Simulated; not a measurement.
# NiHg4, a composed functional: a self-consistent calculation at fixed positions

Program: an electronic-structure code (development build), plane waves with its own PAW datasets. The system is an isolated atom, molecule or cluster in a periodic box.

## Input

Lengths are in Å, energies in eV and positions fractional. Keys for the starting density, mixing and convergence are left out.

```yaml
crystal:
  lattice:
    - [13.935731, 0.0, 0.0]
    - [0.0, 15.357833, 0.0]
    - [0.0, 0.0, 15.141069]
  atoms:
    - { symbol: Ni, position: [0.504068386, 0.480938273, 0.480835233], spin: 2 }
    - { symbol: Hg, position: [0.420092361, 0.513793938, 0.618623056] }
    - { symbol: Hg, position: [0.516037205, 0.624005897, 0.38860728] }
    - { symbol: Hg, position: [0.414363249, 0.375994103, 0.381376944] }
    - { symbol: Hg, position: [0.585636751, 0.588495819, 0.576507454] }
kpoints:
  mp_grid: { grid: [1, 1, 1], shift: [0, 0, 0] }
magnetization:
  spin_polarized: true
scf:
  occupations: { method: fermi_dirac, width: 0.0761 }
hamiltonian:
  pseudopotentials: { kind: paw }
  xc: { exchange: pbe, correlation: pbe, exx: { coeff: 0.348 } }
basis:
  ecutwfc: 420
```

## Result

- Free energy: -61089.7363 eV per cell, -12217.9473 eV per atom (its zero depends on the PAW datasets)
- Energy extrapolated to zero smearing: -61089.7363 eV per cell
- Valence electrons: 98
- k-points at the start of the run: 1
- Spin: collinear
- Total spin moment of the cell: about 2.0 μB

Electrons near each atom are the smooth valence density's integral over a sphere (radii in Å: Ni 1.38, Hg 1.40). The spheres may overlap, only waves up to 11 Å⁻¹ are summed, and the values aren't ionic charges. The spin moments are the program's own, from other spheres that don't overlap.

| Atom | Electrons | Spin moment, μB |
|---|---|---|
| Ni 1 | 17.46 | 1.04 |
| Hg 2 | 18.63 | 0.02 |
| Hg 3 | 18.54 | 0.02 |
| Hg 4 | 18.54 | 0.04 |
| Hg 5 | 18.64 | 0.03 |

Long-wave Fourier components of the smooth valence density, as its integral over the cell times exp(-iG·r), in electrons:

| h k l | d, Å | Re | Im |
|---|---|---|---|
| 0 1 0 | 15.358 | -81.7 | 9.94 |
| 0 0 1 | 15.141 | -78.8 | -5.65 |
| 1 0 0 | 13.936 | -87.7 | -6.96 |
| 0 1 1 | 10.782 | 59.8 | -8.91 |
| 0 1 -1 | 10.782 | 72.8 | -8.16 |
| 1 1 0 | 10.320 | 60.7 | -3.87 |
| 1 -1 0 | 10.320 | 85.8 | 15.9 |
| 1 0 1 | 10.254 | 67.2 | 9.85 |
| 1 0 -1 | 10.254 | 74.5 | -3.18 |
| 1 1 1 | 8.528 | -44.1 | 7.95 |
| 1 1 -1 | 8.528 | -55.6 | 2.68 |
| 1 -1 1 | 8.528 | -72.5 | -15.7 |
| 1 -1 -1 | 8.528 | -66.6 | -6.61 |
| 0 2 0 | 7.679 | 43.5 | -15.7 |

This state isn't known to be the ground state.
